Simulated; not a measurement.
# PtGd, PBE: a self-consistent calculation at fixed positions

Program: an electronic-structure code (development build), plane waves with its own PAW datasets. The system is an isolated atom, molecule or cluster in a periodic box.

## Input

Lengths are in Å, energies in eV and positions fractional. Keys for the starting density, mixing and convergence are left out.

```yaml
crystal:
  lattice:
    - [12.553116, 0.0, 0.0]
    - [0.0, 12.218655, 0.0]
    - [0.0, 0.0, 11.591752]
  atoms:
    - { symbol: Pt, position: [0.030823, 0.307735, 0.996012] }
    - { symbol: Gd, position: [0.202566, 0.420227, 0.229968] }
kpoints:
  mp_grid: { grid: [1, 1, 1], shift: [0.0, 0.0, 0.0] }
magnetization:
  spin_polarized: false
scf:
  occupations: { method: fermi_dirac }
  lower_state_search: "off"
hamiltonian:
  pseudopotentials: { kind: paw }
  xc: pbe
basis:
  ecutwfc: 420
```

## Result

- Free energy: -21842.0559 eV per cell, -10921.0279 eV per atom (its zero depends on the PAW datasets)
- Energy extrapolated to zero smearing: -21841.4066 eV per cell
- Valence electrons: 36
- k-points at the start of the run: 1
- Spin: not polarised

Electrons near each atom are the smooth valence density's integral over a sphere (radii in Å: Pt 1.40, Gd 1.40). The spheres may overlap, only waves up to 11 Å⁻¹ are summed, and the values aren't ionic charges.

| Atom | Electrons |
|---|---|
| Pt 1 | 16.57 |
| Gd 2 | 15.73 |

Long-wave Fourier components of the smooth valence density, as its integral over the cell times exp(-iG·r), in electrons:

| h k l | d, Å | Re | Im |
|---|---|---|---|
| 1 0 0 | 12.553 | 22.5 | -19.6 |
| 0 1 0 | 12.219 | -21.1 | -24.7 |
| 0 0 1 | 11.592 | 19.9 | -16.2 |
| 1 1 0 | 8.756 | -20.8 | -3.28 |
| 1 -1 0 | 8.756 | 0.40 | 32.8 |
| 1 0 1 | 8.516 | 2.24 | -9.65 |
| 1 0 -1 | 8.516 | 32.6 | -0.94 |
| 0 1 1 | 8.409 | -15.2 | -3.11 |
| 0 1 -1 | 8.409 | -0.53 | -30.8 |
| 1 1 1 | 6.987 | 0.76 | -1.80 |
| 1 1 -1 | 6.987 | -21.3 | -23.5 |
| 1 -1 1 | 6.987 | 12.4 | 15.0 |
| 1 -1 -1 | 6.987 | -17.2 | 21.4 |
| 2 0 0 | 6.277 | 2.31 | -14.7 |

This state isn't known to be the ground state.
